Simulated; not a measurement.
# Tb2As4Cu2, PBE: a self-consistent calculation at fixed positions

Program: an electronic-structure code (development build), plane waves with its own PAW datasets. The cell is strained, with displaced atoms. It was generated, and needn't be a real material.

## Input

Lengths are in Å, energies in eV and positions fractional. Keys for the starting density, mixing and convergence are left out.

```yaml
crystal:
  lattice:
    - [3.919309, -0.040352, -0.03832]
    - [-0.040352, 3.894507, 0.015568]
    - [-0.097258, 0.039512, 9.861868]
  atoms:
    - { symbol: Tb, position: [0.264572, 0.272802, 0.225452] }
    - { symbol: Tb, position: [0.717594, 0.772049, 0.761623] }
    - { symbol: As, position: [0.702266, 0.265436, 0.003814] }
    - { symbol: As, position: [0.253181, 0.734059, 0.011892] }
    - { symbol: As, position: [0.782883, 0.796449, 0.345421] }
    - { symbol: As, position: [0.264768, 0.242257, 0.658585] }
    - { symbol: Cu, position: [0.733658, 0.220644, 0.508359] }
    - { symbol: Cu, position: [0.231215, 0.731414, 0.482688] }
kpoints:
  mp_grid: { grid: [5, 5, 2], shift: [0.5, 0.5, 0.5] }
magnetization:
  spin_polarized: false
scf:
  occupations: { method: fermi_dirac }
  lower_state_search: "off"
hamiltonian:
  pseudopotentials: { kind: paw }
  xc: pbe
basis:
  ecutwfc: 420
```

## Result

- Free energy: -52557.9206 eV per cell, -6569.7401 eV per atom (its zero depends on the PAW datasets)
- Energy extrapolated to zero smearing: -52557.1350 eV per cell
- Valence electrons: 136
- k-points at the start of the run: 25
- Spin: not polarised

Electrons near each atom are the smooth valence density's integral over a sphere (radii in Å: Tb 1.40, As 1.40, Cu 1.40). The spheres may overlap, only waves up to 11 Å⁻¹ are summed, and the values aren't ionic charges.

| Atom | Electrons |
|---|---|
| Tb 1 | 16.98 |
| Tb 2 | 16.92 |
| As 3 | 14.11 |
| As 4 | 14.11 |
| As 5 | 14.37 |
| As 6 | 14.31 |
| Cu 7 | 18.74 |
| Cu 8 | 18.77 |

Long-wave Fourier components of the smooth valence density, as its integral over the cell times exp(-iG·r), in electrons:

| h k l | d, Å | Re | Im |
|---|---|---|---|
| 0 0 1 | 9.860 | -20.0 | -2.09 |
| 0 0 2 | 4.930 | 19.0 | -2.80 |
| 1 0 0 | 3.918 | -6.21 | -0.95 |
| 0 1 0 | 3.894 | 2.66 | -0.33 |
| 1 0 -1 | 3.666 | 5.66 | 2.69 |
| 0 1 1 | 3.631 | -10.2 | 0.78 |
| 1 0 1 | 3.617 | -15.4 | -6.26 |
| 0 1 -1 | 3.612 | -1.01 | -3.12 |
| 0 0 3 | 3.287 | 4.23 | -7.42 |
| 1 0 -2 | 3.097 | 20.4 | -3.33 |
| 0 1 2 | 3.067 | -29.6 | 2.55 |
| 0 1 -2 | 3.044 | 24.9 | -2.61 |
| 1 0 2 | 3.039 | -20.0 | 3.76 |
| 1 -1 0 | 2.791 | -6.17 | 2.28 |

This state isn't known to be the ground state.
